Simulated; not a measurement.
# Cd12Sc, a composed functional: a self-consistent calculation at fixed positions

Program: an electronic-structure code (development build), plane waves with its own PAW datasets. The cell is a known structure type with other elements put in, at an estimated volume. It was generated, and needn't be a real material.

## Input

Lengths are in Å, energies in eV and positions fractional. Keys for the starting density, mixing and convergence are left out.

```yaml
crystal:
  lattice:
    - [0.0, 0.0, 6.024744]
    - [5.165573, -5.165573, 3.012372]
    - [5.165573, 5.165573, -3.012372]
  atoms:
    - { symbol: Cd, position: [0.5, 0.0, 0.5] }
    - { symbol: Cd, position: [0.5, 0.5, 0.0] }
    - { symbol: Cd, position: [0.0, 0.0, 0.5] }
    - { symbol: Cd, position: [0.0, 0.5, 0.0] }
    - { symbol: Sc, position: [0.0, 0.0, 0.0] }
    - { symbol: Cd, position: [0.0, 0.361, 0.361] }
    - { symbol: Cd, position: [0.361, 0.639, 0.361] }
    - { symbol: Cd, position: [0.0, 0.639, 0.639] }
    - { symbol: Cd, position: [0.639, 0.361, 0.639] }
    - { symbol: Cd, position: [0.5, 0.777, 0.777] }
    - { symbol: Cd, position: [0.277, 0.223, 0.777] }
    - { symbol: Cd, position: [0.5, 0.223, 0.223] }
    - { symbol: Cd, position: [0.723, 0.777, 0.223] }
kpoints:
  mp_grid: { grid: [4, 3, 3], shift: [0.5, 0.5, 0.5] }
magnetization:
  spin_polarized: false
scf:
  occupations: { method: fermi_dirac }
  lower_state_search: "off"
hamiltonian:
  pseudopotentials: { kind: paw }
  xc: { exchange: r2scan, correlation: pbesol }
basis:
  ecutwfc: 500
```

## Result

- Free energy: -101466.6866 eV per cell, -7805.1297 eV per atom (its zero depends on the PAW datasets)
- Energy extrapolated to zero smearing: -101466.6368 eV per cell
- Valence electrons: 251
- k-points at the start of the run: 12
- Spin: not polarised

Electrons near each atom are the smooth valence density's integral over a sphere (radii in Å: Cd 1.40, Sc 1.40). The spheres may overlap, only waves up to 11 Å⁻¹ are summed, and the values aren't ionic charges.

| Atom | Electrons |
|---|---|
| Cd 1 | 18.72 |
| Cd 2 | 18.72 |
| Cd 3 | 18.72 |
| Cd 4 | 18.72 |
| Sc 5 | 9.09 |
| Cd 6 | 18.66 |
| Cd 7 | 18.66 |
| Cd 8 | 18.66 |
| Cd 9 | 18.66 |
| Cd 10 | 18.68 |
| Cd 11 | 18.68 |
| Cd 12 | 18.68 |
| Cd 13 | 18.68 |

Long-wave Fourier components of the smooth valence density, as its integral over the cell times exp(-iG·r), in electrons:

| h k l | d, Å | Re | Im |
|---|---|---|---|
| 0 0 1 | 7.305 | -25.4 | 0.00 |
| 0 1 0 | 7.305 | -25.4 | 0.00 |
| 1 0 0 | 5.204 | -19.3 | 0.00 |
| 1 0 -1 | 5.204 | -19.3 | 0.00 |
| 1 1 -1 | 5.204 | -19.4 | 0.00 |
| 1 1 0 | 5.204 | -19.3 | 0.00 |
| 0 1 -1 | 5.166 | -29.9 | 0.00 |
| 0 1 1 | 5.166 | -29.9 | 0.00 |
| 1 1 -2 | 3.666 | 5.82 | 0.00 |
| 1 0 1 | 3.666 | 5.80 | 0.00 |
| 1 0 -2 | 3.666 | 5.81 | 0.00 |
| 1 1 1 | 3.666 | 5.81 | 0.00 |
| 1 2 -1 | 3.666 | 5.82 | 0.00 |
| 1 -1 0 | 3.666 | 5.80 | 0.00 |

This state isn't known to be the ground state.
